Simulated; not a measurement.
# Be2Ca2Sb2, PBE: a self-consistent calculation at fixed positions

Program: an electronic-structure code (development build), plane waves with its own PAW datasets. The cell is a known structure type with other elements put in, then strained and with its atoms displaced. It was generated, and needn't be a real material.

## Input

Lengths are in Å, energies in eV and positions fractional. Keys for the starting density, mixing and convergence are left out.

```yaml
crystal:
  lattice:
    - [4.535216, -0.005658, -0.003028]
    - [-2.272508, 3.914536, -0.031738]
    - [-0.004913, -0.06229, 7.372961]
  atoms:
    - { symbol: Be, position: [0.250945, 0.544386, 0.955148] }
    - { symbol: Be, position: [0.645682, 0.306916, 0.471] }
    - { symbol: Ca, position: [0.049455, 0.084924, 0.171889] }
    - { symbol: Ca, position: [0.003863, 0.032284, 0.732108] }
    - { symbol: Sb, position: [0.357285, 0.676718, 0.389113] }
    - { symbol: Sb, position: [0.647512, 0.29991, 0.908152] }
kpoints:
  mp_grid: { grid: [5, 5, 3], shift: [0.5, 0.0, 0.0] }
magnetization:
  spin_polarized: false
scf:
  occupations: { method: fermi_dirac }
  lower_state_search: "off"
hamiltonian:
  pseudopotentials: { kind: paw }
  xc: pbe
basis:
  ecutwfc: 420
```

## Result

- Free energy: -16787.8589 eV per cell, -2797.9765 eV per atom (its zero depends on the PAW datasets)
- Energy extrapolated to zero smearing: -16787.8006 eV per cell
- Valence electrons: 54
- k-points at the start of the run: 38
- Spin: not polarised

Electrons near each atom are the smooth valence density's integral over a sphere (radii in Å: Be 1.31, Ca 1.40, Sb 1.40). The spheres may overlap, only waves up to 11 Å⁻¹ are summed, and the values aren't ionic charges.

| Atom | Electrons |
|---|---|
| Be 1 | 1.82 |
| Be 2 | 1.50 |
| Ca 3 | 8.67 |
| Ca 4 | 8.66 |
| Sb 5 | 13.19 |
| Sb 6 | 13.32 |

Long-wave Fourier components of the smooth valence density, as its integral over the cell times exp(-iG·r), in electrons:

| h k l | d, Å | Re | Im |
|---|---|---|---|
| 0 0 1 | 7.372 | 4.15 | -0.14 |
| 1 -1 0 | 3.928 | 1.88 | 3.88 |
| 1 0 0 | 3.919 | -0.41 | -2.34 |
| 0 1 0 | 3.911 | 3.14 | -6.17 |
| 0 0 2 | 3.686 | -2.58 | 13.5 |
| 0 1 -1 | 3.480 | -6.97 | -17.8 |
| 1 -1 1 | 3.477 | 10.9 | -11.5 |
| 1 0 -1 | 3.474 | 13.0 | 8.61 |
| 1 -1 -1 | 3.456 | -9.13 | -12.1 |
| 1 0 1 | 3.447 | -8.11 | 12.1 |
| 0 1 1 | 3.431 | 11.2 | -12.9 |
| 0 1 -2 | 2.705 | -7.04 | 11.2 |
| 1 0 -2 | 2.698 | -9.79 | 17.0 |
| 1 -1 2 | 2.698 | -10.5 | -15.8 |

This state isn't known to be the ground state.
